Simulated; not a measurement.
# Na2S4Sb2, PBEsol: a self-consistent calculation at fixed positions

Program: an electronic-structure code (development build), plane waves with its own PAW datasets. The cell is strained, with displaced atoms. It was generated, and needn't be a real material.

## Input

Lengths are in Å, energies in eV and positions fractional. Keys for the starting density, mixing and convergence are left out.

```yaml
crystal:
  lattice:
    - [5.656334, 0.043198, 0.076096]
    - [0.036266, 5.909881, 0.054027]
    - [-2.586657, -2.733255, 5.724235]
  atoms:
    - { symbol: Na, position: [0.323304, 0.628347, 0.68804] }
    - { symbol: Na, position: [0.664785, 0.321609, 0.286654] }
    - { symbol: S, position: [0.317417, 0.07337, 0.735611] }
    - { symbol: S, position: [0.766931, 0.819797, 0.250315] }
    - { symbol: Sb, position: [0.135088, 0.898295, 0.263275] }
    - { symbol: Sb, position: [0.903838, 0.027524, 0.744395] }
    - { symbol: S, position: [0.122465, 0.319918, 0.236334] }
    - { symbol: S, position: [0.830459, 0.65824, 0.736287] }
kpoints:
  mp_grid: { grid: [4, 4, 3], shift: [0.0, 0.5, 0.5] }
magnetization:
  spin_polarized: false
scf:
  occupations: { method: gaussian, width: 0.2693 }
  lower_state_search: "off"
hamiltonian:
  pseudopotentials: { kind: paw }
  xc: pbesol
basis:
  ecutwfc: 420
```

## Result

- Free energy: -19311.0942 eV per cell, -2413.8868 eV per atom (its zero depends on the PAW datasets)
- Energy extrapolated to zero smearing: -19311.0942 eV per cell
- Valence electrons: 72
- k-points at the start of the run: 24
- Spin: not polarised

Electrons near each atom are the smooth valence density's integral over a sphere (radii in Å: Na 1.40, S 1.32, Sb 1.40). The spheres may overlap, only waves up to 11 Å⁻¹ are summed, and the values aren't ionic charges.

| Atom | Electrons |
|---|---|
| Na 1 | 8.37 |
| Na 2 | 8.27 |
| S 3 | 5.35 |
| S 4 | 5.56 |
| Sb 5 | 13.27 |
| Sb 6 | 13.23 |
| S 7 | 5.26 |
| S 8 | 5.46 |

Long-wave Fourier components of the smooth valence density, as the integral over the cell of the density times exp(-iG·r), in electrons:

| h k l | d, Å | Re | Im |
|---|---|---|---|
| 0 0 1 | 5.783 | -6.82 | -0.38 |
| 0 1 0 | 5.368 | 14.6 | 5.62 |
| 1 0 0 | 5.194 | 14.6 | -1.25 |
| 0 1 -1 | 5.153 | 5.94 | -3.74 |
| 1 0 -1 | 4.963 | 2.64 | 2.16 |
| 1 1 -1 | 4.103 | -0.48 | 0.45 |
| 1 -1 0 | 4.058 | 8.80 | -4.69 |
| 1 1 0 | 3.475 | 20.5 | 2.96 |
| 1 -1 1 | 3.333 | -16.7 | 5.31 |
| 1 -1 -1 | 3.311 | 19.4 | -5.01 |
| 0 1 1 | 3.305 | -3.29 | 0.06 |
| 1 0 1 | 3.273 | 1.34 | 1.11 |
| 1 1 -2 | 3.230 | -18.9 | -3.08 |
| 0 1 -2 | 3.155 | -16.3 | -5.54 |

This state isn't known to be the ground state.
